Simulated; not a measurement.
# Sb2Te2I2, r2SCAN: a self-consistent calculation at fixed positions

Program: an electronic-structure code (development build), plane waves with its own PAW datasets. The cell matches entry 1008205 of the Crystallography Open Database, at 1.009 times its volume per atom.

## Input

Lengths are in Å, energies in eV and positions fractional. Keys for the starting density, mixing and convergence are left out.

```yaml
crystal:
  lattice:
    - [7.592725, 0.0, 0.0]
    - [0.410348, 5.983007, 3.943242]
    - [-1.181697, -1.018769, 3.943242]
  atoms:
    - { symbol: Sb, position: [0.75337, 0.51507, 0.61913] }
    - { symbol: Sb, position: [0.24663, 0.48493, 0.38087] }
    - { symbol: Te, position: [0.09445, 0.25352, 0.92048] }
    - { symbol: Te, position: [0.90555, 0.74648, 0.07952] }
    - { symbol: I, position: [0.63647, 0.20036, 0.21804] }
    - { symbol: I, position: [0.36353, 0.79964, 0.78196] }
kpoints:
  mp_grid: { grid: [3, 3, 5], shift: [0.5, 0.0, 0.5] }
magnetization:
  spin_polarized: false
scf:
  occupations: { method: fermi_dirac }
  lower_state_search: "off"
hamiltonian:
  pseudopotentials: { kind: paw }
  xc: r2scan
basis:
  ecutwfc: 500
```

## Result

- Free energy: -42045.4761 eV per cell, -7007.5793 eV per atom (its zero depends on the PAW datasets)
- Energy extrapolated to zero smearing: -42045.4759 eV per cell
- Valence electrons: 96
- k-points at the start of the run: 23
- Spin: not polarised

Electrons near each atom are the smooth valence density's integral over a sphere (radii in Å: Sb 1.40, Te 1.40, I 1.40). The spheres may overlap, only waves up to 11 Å⁻¹ are summed, and the values aren't ionic charges.

| Atom | Electrons |
|---|---|
| Sb 1 | 12.90 |
| Sb 2 | 12.90 |
| Te 3 | 14.07 |
| Te 4 | 14.07 |
| I 5 | 15.06 |
| I 6 | 15.06 |

Long-wave Fourier components of the smooth valence density, as the integral over the cell of the density times exp(-iG·r), in electrons:

| h k l | d, Å | Re | Im |
|---|---|---|---|
| 1 0 0 | 7.207 | 4.20 | 0.00 |
| 0 1 0 | 6.779 | -17.4 | 0.00 |
| 1 1 0 | 5.361 | -3.27 | 0.00 |
| 1 -1 0 | 4.602 | -9.49 | 0.00 |
| 1 0 -1 | 3.944 | 3.11 | 0.00 |
| 0 1 1 | 3.943 | 3.11 | 0.00 |
| 0 0 1 | 3.853 | 9.28 | 0.00 |
| 1 -1 -1 | 3.850 | 9.27 | 0.00 |
| 2 0 0 | 3.604 | -15.3 | 0.00 |
| 2 1 0 | 3.403 | -22.4 | 0.00 |
| 0 2 0 | 3.390 | -19.7 | 0.00 |
| 1 2 0 | 3.264 | 9.03 | 0.00 |
| 1 1 1 | 3.168 | 31.6 | 0.00 |
| 2 0 -1 | 3.166 | 31.6 | 0.00 |

This state isn't known to be the ground state.
